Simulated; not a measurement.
# Ta2Se4Sn2, PBE: a self-consistent calculation at fixed positions

Program: an electronic-structure code (development build), plane waves with its own PAW datasets. The cell is disordered. It was generated, and needn't be a real material.

## Input

Lengths are in Å, energies in eV and positions fractional. Keys for the starting density, mixing and convergence are left out.

```yaml
crystal:
  lattice:
    - [6.584799, -1.047887, -0.807542]
    - [0.615376, 4.998955, -0.133534]
    - [1.067757, 0.071225, 5.956036]
  atoms:
    - { symbol: Ta, position: [0.264891, 0.110311, 0.368304] }
    - { symbol: Ta, position: [0.542773, 0.595833, 0.09135] }
    - { symbol: Se, position: [0.477747, 0.091355, 0.804986] }
    - { symbol: Se, position: [0.00661, 0.076721, 0.808857] }
    - { symbol: Se, position: [0.874692, 0.619212, 0.584347] }
    - { symbol: Se, position: [0.254264, 0.552788, 0.714944] }
    - { symbol: Sn, position: [0.785975, 0.067865, 0.317434] }
    - { symbol: Sn, position: [0.013735, 0.539882, 0.120498] }
kpoints:
  mp_grid: { grid: [3, 4, 3], shift: [0.0, 0.5, 0.5] }
magnetization:
  spin_polarized: false
scf:
  occupations: { method: gaussian, width: 0.1562 }
  lower_state_search: "off"
hamiltonian:
  pseudopotentials: { kind: paw }
  xc: pbe
basis:
  ecutwfc: 420
```

## Result

- Free energy: -53783.4452 eV per cell, -6722.9307 eV per atom (its zero depends on the PAW datasets)
- Energy extrapolated to zero smearing: -53783.3978 eV per cell
- Valence electrons: 118
- k-points at the start of the run: 18
- Spin: not polarised

Electrons near each atom are the smooth valence density's integral over a sphere (radii in Å: Ta 1.40, Se 1.40, Sn 1.40). The spheres may overlap, only waves up to 11 Å⁻¹ are summed, and the values aren't ionic charges.

| Atom | Electrons |
|---|---|
| Ta 1 | 10.64 |
| Ta 2 | 10.65 |
| Se 3 | 14.77 |
| Se 4 | 14.79 |
| Se 5 | 14.84 |
| Se 6 | 14.84 |
| Sn 7 | 12.09 |
| Sn 8 | 12.14 |

Long-wave Fourier components of the smooth valence density, as the integral over the cell of the density times exp(-iG·r), in electrons:

| h k l | d, Å | Re | Im |
|---|---|---|---|
| 1 0 0 | 6.704 | 13.3 | -4.05 |
| 0 0 1 | 6.043 | 0.03 | 15.4 |
| 0 1 0 | 5.036 | -0.55 | -2.58 |
| 1 0 1 | 4.612 | 5.95 | -2.27 |
| 1 0 -1 | 4.374 | -21.2 | -3.11 |
| 1 -1 0 | 4.090 | -1.36 | 0.50 |
| 1 1 0 | 3.965 | -12.5 | 9.12 |
| 0 1 1 | 3.885 | -2.35 | -0.16 |
| 0 1 -1 | 3.852 | -2.59 | -3.25 |
| 1 -1 1 | 3.428 | 0.70 | 7.05 |
| 1 1 1 | 3.375 | 0.45 | -4.62 |
| 2 0 0 | 3.352 | 11.0 | 14.5 |
| 1 -1 -1 | 3.348 | -2.29 | 9.36 |
| 1 1 -1 | 3.258 | 15.7 | -3.99 |

This state isn't known to be the ground state.
